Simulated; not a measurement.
# H2Al2C, a composed functional: a self-consistent calculation at fixed positions

Program: an electronic-structure code (development build), plane waves with its own PAW datasets. The cell is a known structure type with other elements put in, then strained and with its atoms displaced. It was generated, and needn't be a real material.

## Input

Lengths are in Å, energies in eV and positions fractional. Keys for the starting density, mixing and convergence are left out.

```yaml
crystal:
  lattice:
    - [1.567772, 2.756154, -0.047979]
    - [-1.58144, 2.764045, -0.052575]
    - [0.00754, -0.095244, 5.214499]
  atoms:
    - { symbol: H, position: [0.334206, 0.321488, 0.609656] }
    - { symbol: H, position: [0.673413, 0.659262, 0.391838] }
    - { symbol: Al, position: [0.335553, 0.350876, 0.223173] }
    - { symbol: Al, position: [0.667604, 0.666581, 0.768088] }
    - { symbol: C, position: [0.983808, 0.004807, 0.002846] }
kpoints:
  mp_grid: { grid: [7, 7, 4], shift: [0.5, 0.5, 0.0] }
magnetization:
  spin_polarized: false
scf:
  occupations: { method: fermi_dirac }
  lower_state_search: "off"
hamiltonian:
  pseudopotentials: { kind: paw }
  xc: { exchange: b88, correlation: none }
basis:
  ecutwfc: 420
```

## Result

- Free energy: -1327.3587 eV per cell, -265.4717 eV per atom (its zero depends on the PAW datasets)
- Energy extrapolated to zero smearing: -1327.3460 eV per cell
- Valence electrons: 12
- k-points at the start of the run: 99
- Spin: not polarised

Electrons near each atom are the smooth valence density's integral over a sphere (radii in Å: H 0.66, Al 1.40, C 1.06). The spheres may overlap, only waves up to 11 Å⁻¹ are summed, and the values aren't ionic charges.

| Atom | Electrons |
|---|---|
| H 1 | 0.73 |
| H 2 | 0.73 |
| Al 3 | 2.31 |
| Al 4 | 2.25 |
| C 5 | 3.90 |

Long-wave Fourier components of the smooth valence density, as its integral over the cell times exp(-iG·r), in electrons:

| h k l | d, Å | Re | Im |
|---|---|---|---|
| 0 0 1 | 5.212 | 2.67 | -0.04 |
| 1 1 0 | 2.759 | 1.25 | 0.16 |
| 0 1 0 | 2.741 | 1.25 | -0.09 |
| 1 0 0 | 2.729 | 1.27 | 0.26 |
| 0 0 2 | 2.606 | 2.08 | -0.12 |
| 1 1 -1 | 2.476 | 2.96 | 0.29 |
| 0 1 -1 | 2.447 | 1.80 | -0.06 |
| 1 0 -1 | 2.433 | 1.76 | 0.23 |
| 0 1 1 | 2.406 | 2.91 | -0.02 |
| 1 0 1 | 2.402 | 2.90 | 0.12 |
| 1 1 1 | 2.402 | 1.75 | 0.09 |
| 1 1 -2 | 1.930 | 0.02 | 0.08 |
| 0 1 -2 | 1.908 | 1.61 | 0.08 |
| 1 0 -2 | 1.900 | 1.59 | 0.14 |

This state isn't known to be the ground state.
